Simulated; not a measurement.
# Yb6P2, r2SCAN: a self-consistent calculation at fixed positions

Program: an electronic-structure code (development build), plane waves with its own PAW datasets. The cell is a known structure type with other elements put in, at an estimated volume. It was generated, and needn't be a real material.

## Input

Lengths are in Å, energies in eV and positions fractional. Keys for the starting density, mixing and convergence are left out.

```yaml
crystal:
  lattice:
    - [4.980565, 0.0, 0.0]
    - [-2.490283, 4.313302, 0.0]
    - [0.0, 0.0, 8.900378]
  atoms:
    - { symbol: Yb, position: [0.0, 0.0, 0.25] }
    - { symbol: Yb, position: [0.0, 0.0, 0.75] }
    - { symbol: Yb, position: [0.3333, 0.6667, 0.5839] }
    - { symbol: Yb, position: [0.6666, 0.3333, 0.0839] }
    - { symbol: Yb, position: [0.3333, 0.6667, 0.9161] }
    - { symbol: Yb, position: [0.6667, 0.3334, 0.4161] }
    - { symbol: P, position: [0.3333, 0.6667, 0.25] }
    - { symbol: P, position: [0.6666, 0.3333, 0.75] }
kpoints:
  mp_grid: { grid: [4, 4, 2], shift: [0.0, 0.0, 0.0] }
magnetization:
  spin_polarized: false
scf:
  occupations: { method: fermi_dirac }
  lower_state_search: standard
hamiltonian:
  pseudopotentials: { kind: paw }
  xc: r2scan
basis:
  ecutwfc: 500
```

## Result

- Free energy: -84357.1153 eV per cell, -10544.6394 eV per atom (its zero depends on the PAW datasets)
- Energy extrapolated to zero smearing: -84356.9580 eV per cell
- Valence electrons: 154
- k-points at the start of the run: 20
- Spin: not polarised

Electrons near each atom are the smooth valence density's integral over a sphere (radii in Å: Yb 1.40, P 1.39). The spheres may overlap, only waves up to 11 Å⁻¹ are summed, and the values aren't ionic charges.

| Atom | Electrons |
|---|---|
| Yb 1 | 22.17 |
| Yb 2 | 22.17 |
| Yb 3 | 22.18 |
| Yb 4 | 22.18 |
| Yb 5 | 22.18 |
| Yb 6 | 22.18 |
| P 7 | 4.52 |
| P 8 | 4.52 |

Long-wave Fourier components of the smooth valence density, as its integral over the cell times exp(-iG·r), in electrons:

| h k l | d, Å | Re | Im |
|---|---|---|---|
| 0 0 2 | 4.450 | -6.74 | 0.00 |
| 0 1 0 | 4.313 | -2.92 | 0.01 |
| 1 -1 0 | 4.313 | -2.94 | -0.01 |
| 1 0 0 | 4.313 | -2.92 | -0.01 |
| 0 1 1 | 3.881 | -27.7 | 0.00 |
| 0 1 -1 | 3.881 | 27.8 | -0.01 |
| 1 -1 1 | 3.881 | -27.7 | -0.01 |
| 1 -1 -1 | 3.881 | 27.7 | 0.01 |
| 1 0 1 | 3.881 | 27.7 | 0.00 |
| 1 0 -1 | 3.881 | -27.8 | -0.01 |
| 0 1 2 | 3.097 | -47.9 | -0.01 |
| 0 1 -2 | 3.097 | -47.9 | 0.01 |
| 1 -1 2 | 3.097 | -47.9 | 0.00 |
| 1 -1 -2 | 3.097 | -47.9 | 0.00 |

This state isn't known to be the ground state.
